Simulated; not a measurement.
# Ti2Sr6O2, r2SCAN +U: a self-consistent calculation at fixed positions

Program: an electronic-structure code (development build), plane waves with its own PAW datasets. The cell is a known structure type with other elements put in, at an estimated volume. It was generated, and needn't be a real material.

## Input

Lengths are in Å, energies in eV and positions fractional. Keys for the starting density, mixing and convergence are left out.

```yaml
crystal:
  lattice:
    - [4.95815522, 0.0, 0.0]
    - [0.0, 9.91631044, 0.0]
    - [0.0, 0.0, 4.95815522]
  atoms:
    - { symbol: Ti, position: [0.5, 0.25, 0.5] }
    - { symbol: Ti, position: [0.5, 0.75, 0.5] }
    - { symbol: Sr, position: [0.5, 0.0, 0.0] }
    - { symbol: Sr, position: [0.5, 0.5, 0.0] }
    - { symbol: Sr, position: [0.0, 0.25, 0.0] }
    - { symbol: Sr, position: [0.0, 0.75, 0.0] }
    - { symbol: Sr, position: [0.0, 0.0, 0.5] }
    - { symbol: Sr, position: [0.0, 0.5, 0.5] }
    - { symbol: O, position: [0.0, 0.0, 0.0] }
    - { symbol: O, position: [0.0, 0.5, 0.0] }
kpoints:
  mp_grid: { grid: [4, 2, 4], shift: [0.5, 0.5, 0.5] }
magnetization:
  spin_polarized: true
scf:
  occupations: { method: fermi_dirac }
hamiltonian:
  pseudopotentials: { kind: paw }
  xc: r2scan
  hubbard:
    projectors: all-electron-ortho-atomic
    sites: [{ species: Ti, l: d, u_eff: 2.75 }]
basis:
  ecutwfc: 500
```

## Result

- Free energy: -27476.4126 eV per cell, -2747.6413 eV per atom (its zero depends on the PAW datasets)
- Energy extrapolated to zero smearing: -27476.3757 eV per cell
- Valence electrons: 96
- k-points at the start of the run: 16 (the crystal's symmetry wasn't imposed)
- Spin: collinear
- Total spin moment of the cell: about 0.0 μB

Electrons near each atom are the smooth valence density's integral over a sphere (radii in Å: Ti 1.40, Sr 1.40, O 0.95). The spheres may overlap, only waves up to 11 Å⁻¹ are summed, and the values aren't ionic charges. The spin moments are the program's own, from other spheres that don't overlap.

| Atom | Electrons | Spin moment, μB |
|---|---|---|
| Ti 1 | 10.70 | -2.52 |
| Ti 2 | 10.70 | 2.52 |
| Sr 3 | 8.18 | 0.00 |
| Sr 4 | 8.18 | 0.00 |
| Sr 5 | 8.17 | -0.03 |
| Sr 6 | 8.17 | 0.03 |
| Sr 7 | 8.18 | 0.00 |
| Sr 8 | 8.18 | 0.00 |
| O 9 | 5.73 | 0.00 |
| O 10 | 5.73 | 0.00 |

Long-wave Fourier components of the smooth valence density, as its integral over the cell times exp(-iG·r), in electrons:

| h k l | d, Å | Re | Im |
|---|---|---|---|
| 0 0 1 | 4.958 | 5.68 | 0.00 |
| 0 2 0 | 4.958 | 5.69 | 0.00 |
| 1 0 0 | 4.958 | 5.68 | 0.00 |
| 0 2 1 | 3.506 | 15.4 | 0.00 |
| 0 2 -1 | 3.506 | 15.4 | 0.00 |
| 1 0 1 | 3.506 | 15.4 | 0.00 |
| 1 0 -1 | 3.506 | 15.4 | 0.00 |
| 1 2 0 | 3.506 | 15.4 | 0.00 |
| 1 -2 0 | 3.506 | 15.4 | 0.00 |
| 1 2 1 | 2.863 | -31.2 | 0.00 |
| 1 2 -1 | 2.863 | -31.2 | 0.00 |
| 1 -2 1 | 2.863 | -31.2 | 0.00 |
| 1 -2 -1 | 2.863 | -31.2 | 0.00 |
| 0 0 2 | 2.479 | 42.0 | 0.00 |

This state isn't known to be the ground state.
